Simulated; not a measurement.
# CsGdS2, a composed functional: a self-consistent calculation at fixed positions

Program: an electronic-structure code (development build), plane waves with its own PAW datasets. The cell matches entry 4004081 of the Crystallography Open Database, at 1.025 times its volume per atom.

## Input

Lengths are in Å, energies in eV and positions fractional. Keys for the starting density, mixing and convergence are left out.

```yaml
crystal:
  lattice:
    - [2.075899, 3.595558, 0.0]
    - [-2.075899, 3.595558, 0.0]
    - [-2.075899, 1.198516, 8.080862]
  atoms:
    - { symbol: Cs, position: [0.0, 0.0, 0.0] }
    - { symbol: Gd, position: [0.5, 0.0, 0.5] }
    - { symbol: S, position: [0.2336, 0.5328, 0.7008] }
    - { symbol: S, position: [0.7664, 0.4672, 0.2992] }
kpoints:
  mp_grid: { grid: [5, 5, 3], shift: [0.0, 0.5, 0.5] }
magnetization:
  spin_polarized: false
scf:
  occupations: { method: gaussian, width: 0.0483 }
  lower_state_search: "off"
hamiltonian:
  pseudopotentials: { kind: paw }
  xc: { exchange: b88, correlation: pbe }
basis:
  ecutwfc: 420
```

## Result

- Free energy: -16865.8370 eV per cell, -4216.4593 eV per atom (its zero depends on the PAW datasets)
- Energy extrapolated to zero smearing: -16865.8212 eV per cell
- Valence electrons: 39
- k-points at the start of the run: 24
- Spin: not polarised

Electrons near each atom are the smooth valence density's integral over a sphere (radii in Å: Cs 1.40, Gd 1.40, S 1.32). The spheres may overlap, only waves up to 11 Å⁻¹ are summed, and the values aren't ionic charges.

| Atom | Electrons |
|---|---|
| Cs 1 | 6.73 |
| Gd 2 | 15.70 |
| S 3 | 5.30 |
| S 4 | 5.30 |

Long-wave Fourier components of the smooth valence density, as its integral over the cell times exp(-iG·r), in electrons:

| h k l | d, Å | Re | Im |
|---|---|---|---|
| 0 0 1 | 8.081 | -12.2 | 0.00 |
| 0 0 2 | 4.040 | 11.1 | 0.00 |
| 0 1 1 | 3.557 | -7.11 | 0.00 |
| 1 0 0 | 3.557 | -7.11 | 0.00 |
| 1 1 0 | 3.557 | -7.11 | 0.00 |
| 0 1 0 | 3.447 | 9.00 | 0.00 |
| 1 0 -1 | 3.447 | 9.00 | 0.00 |
| 1 1 1 | 3.447 | 9.00 | 0.00 |
| 1 0 1 | 3.092 | 19.2 | 0.00 |
| 0 1 2 | 3.092 | 19.2 | 0.00 |
| 1 1 -1 | 3.092 | 19.2 | 0.00 |
| 0 1 -1 | 2.888 | -4.96 | 0.00 |
| 1 0 -2 | 2.888 | -4.96 | 0.00 |
| 1 1 2 | 2.888 | -4.96 | 0.00 |

A later search on this cell and these settings reached a state 25 meV per atom lower, so the state above isn't the ground state.
